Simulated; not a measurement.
# InGaTe3, r2SCAN: a self-consistent calculation at fixed positions

Program: an electronic-structure code (development build), plane waves with its own PAW datasets. The cell is a known structure type with other elements put in, then strained and with its atoms displaced. It was generated, and needn't be a real material.

## Input

Lengths are in Å, energies in eV and positions fractional. Keys for the starting density, mixing and convergence are left out.

```yaml
crystal:
  lattice:
    - [3.292772, 6.123368, -0.322862]
    - [-3.478495, 6.230595, -0.120205]
    - [-0.204356, -0.257948, 7.07054]
  atoms:
    - { symbol: In, position: [0.334242, 0.354733, 0.49979] }
    - { symbol: Ga, position: [0.0028, 0.030891, 0.34272] }
    - { symbol: Te, position: [0.006851, 0.645235, 0.256314] }
    - { symbol: Te, position: [0.350924, 0.983656, 0.234147] }
    - { symbol: Te, position: [0.646103, 0.347504, 0.216903] }
kpoints:
  mp_grid: { grid: [3, 3, 3], shift: [0.0, 0.5, 0.5] }
magnetization:
  spin_polarized: false
scf:
  occupations: { method: fermi_dirac }
  lower_state_search: "off"
hamiltonian:
  pseudopotentials: { kind: paw }
  xc: r2scan
basis:
  ecutwfc: 500
```

## Result

- Free energy: -30385.0957 eV per cell, -6077.0191 eV per atom (its zero depends on the PAW datasets)
- Energy extrapolated to zero smearing: -30385.0027 eV per cell
- Valence electrons: 74
- k-points at the start of the run: 14
- Spin: not polarised

Electrons near each atom are the smooth valence density's integral over a sphere (radii in Å: In 1.40, Ga 1.40, Te 1.40). The spheres may overlap, only waves up to 11 Å⁻¹ are summed, and the values aren't ionic charges.

| Atom | Electrons |
|---|---|
| In 1 | 11.37 |
| Ga 2 | 12.08 |
| Te 3 | 14.06 |
| Te 4 | 14.06 |
| Te 5 | 14.08 |

Long-wave Fourier components of the smooth valence density, as its integral over the cell times exp(-iG·r), in electrons:

| h k l | d, Å | Re | Im |
|---|---|---|---|
| 0 0 1 | 7.047 | -14.2 | -52.5 |
| 1 1 0 | 6.162 | 5.97 | 7.76 |
| 0 1 0 | 6.014 | 1.96 | -9.88 |
| 1 0 0 | 5.843 | 3.17 | -10.3 |
| 1 1 -1 | 4.818 | 2.20 | -1.85 |
| 1 0 -1 | 4.704 | -2.58 | 16.6 |
| 0 1 1 | 4.615 | -0.24 | 0.02 |
| 0 1 -1 | 4.535 | 0.95 | 13.1 |
| 1 1 1 | 4.478 | -1.75 | -16.7 |
| 1 0 1 | 4.317 | -4.52 | 2.73 |
| 1 2 0 | 3.565 | 3.90 | -35.2 |
| 0 0 2 | 3.523 | -26.1 | 3.70 |
| 2 1 0 | 3.459 | 1.22 | 23.2 |
| 1 -1 0 | 3.380 | 0.88 | -22.7 |

This state isn't known to be the ground state.
